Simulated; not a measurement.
# CH4, PBE: a self-consistent calculation at fixed positions

Program: an electronic-structure code (development build), plane waves with its own PAW datasets. The system is an isolated atom, molecule or cluster in a periodic box.

## Input

Lengths are in Å, energies in eV and positions fractional. Keys for the starting density, mixing and convergence are left out.

```yaml
crystal:
  lattice:
    - [9.976597, 0.0, 0.0]
    - [0.0, 10.10082, 0.0]
    - [0.0, 0.0, 9.802054]
  atoms:
    - { symbol: C, position: [0.479063819, 0.487711347, 0.484326856], spin: 1.0 }
    - { symbol: H, position: [0.413914554, 0.423008333, 0.421663178] }
    - { symbol: H, position: [0.486741395, 0.576991667, 0.440333558] }
    - { symbol: H, position: [0.586085446, 0.434770447, 0.480660582] }
    - { symbol: H, position: [0.451281708, 0.495971021, 0.578336822] }
kpoints:
  mp_grid: { grid: [1, 1, 1], shift: [0.0, 0.0, 0.0] }
magnetization:
  spin_polarized: true
scf:
  occupations: { method: fermi_dirac, width: 0.0199 }
hamiltonian:
  pseudopotentials: { kind: paw }
  xc: pbe
basis:
  ecutwfc: 420
total_charge: -1
```

## Result

- Free energy: -316.5343 eV per cell, -63.3069 eV per atom (its zero depends on the PAW datasets)
- Energy extrapolated to zero smearing: -316.5323 eV per cell
- Valence electrons: 9
- k-points at the start of the run: 1
- Spin: collinear, with every site's spin moment under 0.01 μB

Electrons near each atom are the smooth valence density's integral over a sphere (radii in Å: C 1.06, H 0.66). The spheres may overlap, only waves up to 11 Å⁻¹ are summed, and the values aren't ionic charges.

| Atom | Electrons |
|---|---|
| C 1 | 4.72 |
| H 2 | 0.85 |
| H 3 | 0.99 |
| H 4 | 0.76 |
| H 5 | 1.05 |

Long-wave Fourier components of the smooth valence density, as its integral over the cell times exp(-iG·r), in electrons:

| h k l | d, Å | Re | Im |
|---|---|---|---|
| 0 1 0 | 10.101 | -7.34 | -0.70 |
| 1 0 0 | 9.977 | -7.28 | -0.87 |
| 0 0 1 | 9.802 | -7.31 | -0.84 |
| 1 1 0 | 7.098 | 6.68 | 1.37 |
| 1 -1 0 | 7.098 | 6.76 | 0.24 |
| 0 1 1 | 7.034 | 6.65 | 1.36 |
| 0 1 -1 | 7.034 | 6.85 | -0.07 |
| 1 0 1 | 6.992 | 6.58 | 1.48 |
| 1 0 -1 | 6.992 | 6.81 | -0.01 |
| 1 1 1 | 5.749 | -6.01 | -1.79 |
| 1 1 -1 | 5.749 | -6.32 | -0.64 |
| 1 -1 1 | 5.749 | -6.19 | -0.86 |
| 1 -1 -1 | 5.749 | -6.23 | 0.52 |
| 0 2 0 | 5.050 | 5.74 | 1.17 |

This state isn't known to be the ground state.
